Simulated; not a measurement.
# La6I6Ru2, r2SCAN: a self-consistent calculation at fixed positions

Program: an electronic-structure code (development build), plane waves with its own PAW datasets. The cell is strained, with displaced atoms. It was generated, and needn't be a real material.

## Input

Lengths are in Å, energies in eV and positions fractional. Keys for the starting density, mixing and convergence are left out.

```yaml
crystal:
  lattice:
    - [9.3869305, -0.00390358, -0.02044459]
    - [-0.00181617, 4.27376438, -0.03066074]
    - [-0.77625046, -0.0876718, 12.27807696]
  atoms:
    - { symbol: La, position: [0.09544292, 0.24888185, 0.88467001] }
    - { symbol: La, position: [0.89331292, 0.75007144, 0.10632576] }
    - { symbol: La, position: [0.11509162, 0.27026166, 0.33609799] }
    - { symbol: La, position: [0.88322079, 0.73884912, 0.6670186] }
    - { symbol: La, position: [0.30917497, 0.74622805, 0.12699045] }
    - { symbol: La, position: [0.69323266, 0.24841003, 0.88278667] }
    - { symbol: I, position: [0.39665342, 0.74976116, 0.85467291] }
    - { symbol: I, position: [0.60421314, 0.25614325, 0.1300256] }
    - { symbol: I, position: [0.38112547, 0.74653893, 0.38661903] }
    - { symbol: I, position: [0.62925388, 0.26553995, 0.61446032] }
    - { symbol: I, position: [0.1450186, 0.23901676, 0.6153892] }
    - { symbol: I, position: [0.86280265, 0.76037637, 0.39108258] }
    - { symbol: Ru, position: [0.11283715, 0.2226449, 0.13407938] }
    - { symbol: Ru, position: [0.89327833, 0.7686661, 0.87407561] }
kpoints:
  mp_grid: { grid: [2, 4, 2], shift: [0.0, 0.0, 0.5] }
magnetization:
  spin_polarized: false
scf:
  occupations: { method: fermi_dirac }
  lower_state_search: "off"
hamiltonian:
  pseudopotentials: { kind: paw }
  xc: r2scan
basis:
  ecutwfc: 500
```

## Result

- Free energy: -94555.3259 eV per cell, -6753.9518 eV per atom (its zero depends on the PAW datasets)
- Energy extrapolated to zero smearing: -94555.2051 eV per cell
- Valence electrons: 200
- k-points at the start of the run: 8
- Spin: not polarised

Electrons near each atom are the smooth valence density's integral over a sphere (radii in Å: La 1.40, I 1.40, Ru 1.40). The spheres may overlap, only waves up to 11 Å⁻¹ are summed, and the values aren't ionic charges.

| Atom | Electrons |
|---|---|
| La 1 | 8.28 |
| La 2 | 8.28 |
| La 3 | 8.38 |
| La 4 | 8.36 |
| La 5 | 8.27 |
| La 6 | 8.28 |
| I 7 | 15.14 |
| I 8 | 15.18 |
| I 9 | 15.15 |
| I 10 | 15.16 |
| I 11 | 15.16 |
| I 12 | 15.16 |
| Ru 13 | 15.48 |
| Ru 14 | 15.53 |

Long-wave Fourier components of the smooth valence density, as its integral over the cell times exp(-iG·r), in electrons:

| h k l | d, Å | Re | Im |
|---|---|---|---|
| 0 0 1 | 12.275 | 12.8 | 1.18 |
| 1 0 0 | 9.367 | 18.8 | 0.54 |
| 1 0 -1 | 7.693 | 15.0 | 1.22 |
| 1 0 1 | 7.223 | -12.0 | 1.54 |
| 0 0 2 | 6.138 | -2.15 | -0.24 |
| 1 0 -2 | 5.295 | -2.06 | 3.40 |
| 1 0 2 | 4.987 | -0.40 | 5.59 |
| 2 0 0 | 4.684 | 2.35 | 0.53 |
| 2 0 -1 | 4.474 | 7.74 | -0.30 |
| 2 0 1 | 4.284 | 5.67 | -1.11 |
| 0 1 0 | 4.273 | 1.98 | 0.18 |
| 0 0 3 | 4.092 | -15.3 | -2.63 |
| 0 1 -1 | 4.054 | 0.91 | -0.46 |
| 0 1 1 | 4.018 | 3.97 | -1.10 |

This state isn't known to be the ground state.
